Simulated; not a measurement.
# Au2S2, r2SCAN: a self-consistent calculation at fixed positions

Program: an electronic-structure code (development build), plane waves with its own PAW datasets. The cell is a slab in vacuum. It was generated, and needn't be a real material.

## Input

Lengths are in Å, energies in eV and positions fractional. Keys for the starting density, mixing and convergence are left out.

```yaml
crystal:
  lattice:
    - [5.415291, 0.0, 0.0]
    - [-0.082765, -3.884754, 0.0]
    - [0.0, 0.0, 19.33002321]
  atoms:
    - { symbol: Au, position: [0.238162, 0.199684, 0.44568436] }
    - { symbol: Au, position: [0.72059, 0.717457, 0.55686806] }
    - { symbol: S, position: [0.738115, 0.299617, 0.43973046] }
    - { symbol: S, position: [0.230394, 0.723458, 0.56026954] }
kpoints:
  mp_grid: { grid: [4, 5, 1], shift: [0.0, 0.0, 0.0] }
magnetization:
  spin_polarized: false
scf:
  occupations: { method: methfessel_paxton, width: 0.0645 }
  lower_state_search: "off"
hamiltonian:
  pseudopotentials: { kind: paw }
  xc: r2scan
efield:
  axis: 3
  dipole_correction: true
basis:
  ecutwfc: 500
```

## Result

- Free energy: -28134.2023 eV per cell, -7033.5506 eV per atom (its zero depends on the PAW datasets)
- Energy extrapolated to zero smearing: -28134.2015 eV per cell
- Valence electrons: 50
- k-points at the start of the run: 11
- Spin: not polarised

Electrons near each atom are the smooth valence density's integral over a sphere (radii in Å: Au 1.40, S 1.32). The spheres may overlap, only waves up to 11 Å⁻¹ are summed, and the values aren't ionic charges.

| Atom | Electrons |
|---|---|
| Au 1 | 17.50 |
| Au 2 | 17.52 |
| S 3 | 4.93 |
| S 4 | 4.95 |

Long-wave Fourier components of the smooth valence density, as its integral over the cell times exp(-iG·r), in electrons:

| h k l | d, Å | Re | Im |
|---|---|---|---|
| 0 0 1 | 19.330 | -46.2 | 0.28 |
| 0 0 2 | 9.665 | 35.6 | -0.44 |
| 0 0 3 | 6.443 | -21.1 | 0.41 |
| 1 0 0 | 5.414 | -1.55 | -0.22 |
| 1 0 1 | 5.213 | -5.94 | -0.80 |
| 1 0 -1 | 5.213 | 8.80 | 1.37 |
| 0 0 4 | 4.832 | 5.91 | -0.18 |
| 1 0 2 | 4.723 | 12.5 | 1.52 |
| 1 0 -2 | 4.723 | -14.7 | -2.45 |
| 1 0 3 | 4.145 | -17.3 | -1.88 |
| 1 0 -3 | 4.145 | 18.5 | 3.26 |
| 0 1 0 | 3.885 | -0.21 | 0.52 |
| 0 0 5 | 3.866 | 7.08 | -0.19 |
| 0 1 1 | 3.809 | -11.5 | -2.65 |

This state isn't known to be the ground state.
